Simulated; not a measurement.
# Hf2Co2, LDA: a self-consistent calculation at fixed positions

Program: an electronic-structure code (development build), plane waves with its own PAW datasets. The cell is strained, with displaced atoms. It was generated, and needn't be a real material.

## Input

Lengths are in Å, energies in eV and positions fractional. Keys for the starting density, mixing and convergence are left out.

```yaml
crystal:
  lattice:
    - [3.181348, -0.057819, -3.173478]
    - [-0.069607, 3.335275, -0.011788]
    - [3.231344, -0.081396, 3.223475]
  atoms:
    - { symbol: Hf, position: [0.024007, 0.482814, 0.575965] }
    - { symbol: Hf, position: [0.462606, 0.465585, 0.983878] }
    - { symbol: Co, position: [0.996303, 0.992024, 0.951635], spin: 3, spin_axis: [1.0, 0.0, 0.0] }
    - { symbol: Co, position: [0.4706, 0.066929, 0.494159], spin: 3, spin_axis: [1.0, 0.0, 0.0] }
kpoints:
  mp_grid: { grid: [4, 5, 4], shift: [0.0, 0.5, 0.0] }
magnetization:
  noncollinear: true
  spin_orbit: false
  spin_spiral: { q: [0.0, 0.0, 0.5] }
scf:
  occupations: { method: cold, width: 0.0135 }
hamiltonian:
  pseudopotentials: { kind: paw }
  xc: lda
basis:
  ecutwfc: 420
```

## Result

- Free energy: -41079.2244 eV per cell, -10269.8061 eV per atom (its zero depends on the PAW datasets)
- Energy extrapolated to zero smearing: -41079.2244 eV per cell
- Valence electrons: 86
- k-points at the start of the run: 42
- Spin: spinor wavefunctions, with every site's spin moment under 0.01 μB

Electrons near each atom are the smooth valence density's integral over a sphere (radii in Å: Hf 1.40, Co 1.39). The spheres may overlap, only waves up to 11 Å⁻¹ are summed, and the values aren't ionic charges.

| Atom | Electrons |
|---|---|
| Hf 1 | 24.28 |
| Hf 2 | 24.08 |
| Co 3 | 16.94 |
| Co 4 | 16.74 |

Long-wave Fourier components of the smooth valence density, as its integral over the cell times exp(-iG·r), in electrons:

| h k l | d, Å | Re | Im |
|---|---|---|---|
| 0 0 1 | 4.562 | 1.59 | 16.0 |
| 1 0 0 | 4.492 | 0.61 | -10.6 |
| 0 1 0 | 3.333 | -11.2 | -10.8 |
| 1 0 1 | 3.204 | -6.60 | 11.8 |
| 1 0 -1 | 3.198 | -9.64 | -9.97 |
| 0 1 -1 | 2.737 | -1.72 | 9.47 |
| 1 -1 0 | 2.709 | 2.70 | -2.72 |
| 0 1 1 | 2.647 | -0.11 | -2.16 |
| 1 1 0 | 2.645 | -1.29 | 11.2 |
| 1 -1 1 | 2.360 | 44.1 | 1.57 |
| 1 1 -1 | 2.315 | 46.9 | 5.44 |
| 1 -1 -1 | 2.300 | 46.8 | 4.16 |
| 0 0 2 | 2.281 | 40.9 | -1.72 |
| 1 1 1 | 2.262 | 43.8 | 2.16 |

This state isn't known to be the ground state.
